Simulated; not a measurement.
# Zn2AuCu, a composed functional: a self-consistent calculation at fixed positions

Program: an electronic-structure code (development build), plane waves with its own PAW datasets. The cell matches entry 1510117 of the Crystallography Open Database, at 1.025 times its volume per atom.

## Input

Lengths are in Å, energies in eV and positions fractional. Keys for the starting density, mixing and convergence are left out.

```yaml
crystal:
  lattice:
    - [0.0, 3.080479, 3.080479]
    - [3.080479, 0.0, 3.080479]
    - [3.080479, 3.080479, 0.0]
  atoms:
    - { symbol: Zn, position: [0.25, 0.25, 0.25] }
    - { symbol: Zn, position: [0.75, 0.75, 0.75] }
    - { symbol: Au, position: [0.0, 0.0, 0.0] }
    - { symbol: Cu, position: [0.5, 0.5, 0.5], spin: 1.0 }
kpoints:
  mp_grid: { grid: [3, 3, 3], shift: [0, 0, 0] }
magnetization:
  spin_polarized: true
scf:
  occupations: { method: fermi_dirac }
hamiltonian:
  pseudopotentials: { kind: paw }
  xc:
    exchange: pbe
    correlation: pbe
    exx: { coeff: 0.115, omega: 0.246 }
basis:
  ecutwfc: 420
```

## Result

The hybrid ran on the mesh above. Its free energy and density were then corrected to a 5×5×5 mesh, by adding the change that a PBE run showed between the two meshes.

- Free energy: -26414.0003 eV per cell, -6603.5001 eV per atom (its zero depends on the PAW datasets)
- Valence electrons: 62
- k-points at the start of the run: 4
- Spin: collinear, with every site's spin moment under 0.01 μB

Electrons near each atom are the smooth valence density's integral over a sphere (radii in Å: Zn 1.40, Au 1.40, Cu 1.40). The spheres may overlap, only waves up to 11 Å⁻¹ are summed, and the values aren't ionic charges.

| Atom | Electrons |
|---|---|
| Zn 1 | 11.38 |
| Zn 2 | 11.38 |
| Au 3 | 17.94 |
| Cu 4 | 18.46 |

Long-wave Fourier components of the smooth valence density, as its integral over the cell times exp(-iG·r), in electrons:

| h k l | d, Å | Re | Im |
|---|---|---|---|
| 0 0 1 | 3.557 | -2.26 | 0.00 |
| 0 1 0 | 3.557 | -2.26 | 0.00 |
| 1 0 0 | 3.557 | -2.26 | 0.00 |
| 1 1 1 | 3.557 | -2.26 | 0.00 |
| 0 1 1 | 3.080 | 9.64 | 0.00 |
| 1 0 1 | 3.080 | 9.64 | 0.00 |
| 1 1 0 | 3.080 | 9.64 | 0.00 |
| 0 1 -1 | 2.178 | 33.8 | 0.00 |
| 1 0 -1 | 2.178 | 33.8 | 0.00 |
| 1 1 2 | 2.178 | 33.8 | 0.00 |
| 1 2 1 | 2.178 | 33.8 | 0.00 |
| 1 -1 0 | 2.178 | 33.8 | 0.00 |
| 2 1 1 | 2.178 | 33.8 | 0.00 |
| 0 1 2 | 1.858 | -4.60 | 0.00 |

This state isn't known to be the ground state.
